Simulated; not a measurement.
# Ba3Sb3Na3, r2SCAN with spin-orbit coupling: a self-consistent calculation at fixed positions

Program: an electronic-structure code (development build), plane waves with its own PAW datasets. The cell is a known structure type with other elements put in, then strained and with its atoms displaced. It was generated, and needn't be a real material.

## Input

Lengths are in Å, energies in eV and positions fractional. Keys for the starting density, mixing and convergence are left out.

```yaml
crystal:
  lattice:
    - [4.334961, 7.166847, 0.011664]
    - [-4.008848, 6.978565, 0.04272]
    - [-0.018404, 0.018607, 4.916428]
  atoms:
    - { symbol: Ba, position: [0.373325, 0.601869, 0.068983] }
    - { symbol: Ba, position: [0.576066, 0.020013, 0.016144] }
    - { symbol: Ba, position: [0.982256, 0.440086, 0.976155] }
    - { symbol: Sb, position: [0.009819, 0.96817, 0.041161] }
    - { symbol: Na, position: [0.203288, 0.996492, 0.524884] }
    - { symbol: Na, position: [0.964308, 0.731204, 0.495735] }
    - { symbol: Na, position: [0.766776, 0.205977, 0.443604] }
    - { symbol: Sb, position: [0.720851, 0.664226, 0.433094] }
    - { symbol: Sb, position: [0.234686, 0.422455, 0.454811] }
kpoints:
  mp_grid: { grid: [3, 3, 4], shift: [0.5, 0.5, 0.5] }
magnetization:
  noncollinear: true
  spin_orbit: true
scf:
  occupations: { method: cold, width: 0.0177 }
hamiltonian:
  pseudopotentials: { kind: paw_fr }
  xc: r2scan
basis:
  ecutwfc: 500
```

## Result

- Free energy: -41788.4957 eV per cell, -4643.1662 eV per atom (its zero depends on the PAW datasets)
- Energy extrapolated to zero smearing: -41788.4957 eV per cell
- Valence electrons: 102
- k-points at the start of the run: 18
- Spin: spinor wavefunctions, with every site's spin moment under 0.01 μB

Electrons near each atom are the smooth valence density's integral over a sphere (radii in Å: Ba 1.40, Sb 1.40, Na 1.40). The spheres may overlap, only waves up to 11 Å⁻¹ are summed, and the values aren't ionic charges.

| Atom | Electrons |
|---|---|
| Ba 1 | 7.47 |
| Ba 2 | 7.37 |
| Ba 3 | 7.47 |
| Sb 4 | 13.30 |
| Na 5 | 8.29 |
| Na 6 | 8.82 |
| Na 7 | 8.30 |
| Sb 8 | 13.36 |
| Sb 9 | 13.39 |

Long-wave Fourier components of the smooth valence density, as the integral over the cell of the density times exp(-iG·r), in electrons:

| h k l | d, Å | Re | Im |
|---|---|---|---|
| 1 0 0 | 7.329 | 19.2 | -0.03 |
| 1 1 0 | 7.067 | -2.01 | 7.57 |
| 0 1 0 | 7.042 | -2.06 | 9.35 |
| 0 0 1 | 4.916 | -15.6 | -15.7 |
| 2 1 0 | 4.184 | 13.5 | -1.94 |
| 1 -1 0 | 4.168 | 12.3 | 0.61 |
| 1 0 -1 | 4.088 | -4.59 | -2.35 |
| 1 0 1 | 4.078 | 2.30 | -1.59 |
| 0 1 1 | 4.051 | 15.7 | 1.18 |
| 1 1 1 | 4.051 | 16.2 | -2.88 |
| 1 2 0 | 4.024 | 24.8 | -12.0 |
| 1 1 -1 | 4.021 | 10.6 | 1.54 |
| 0 1 -1 | 4.011 | 11.1 | -5.33 |
| 2 0 0 | 3.664 | -8.98 | -4.46 |

This state isn't known to be the ground state.
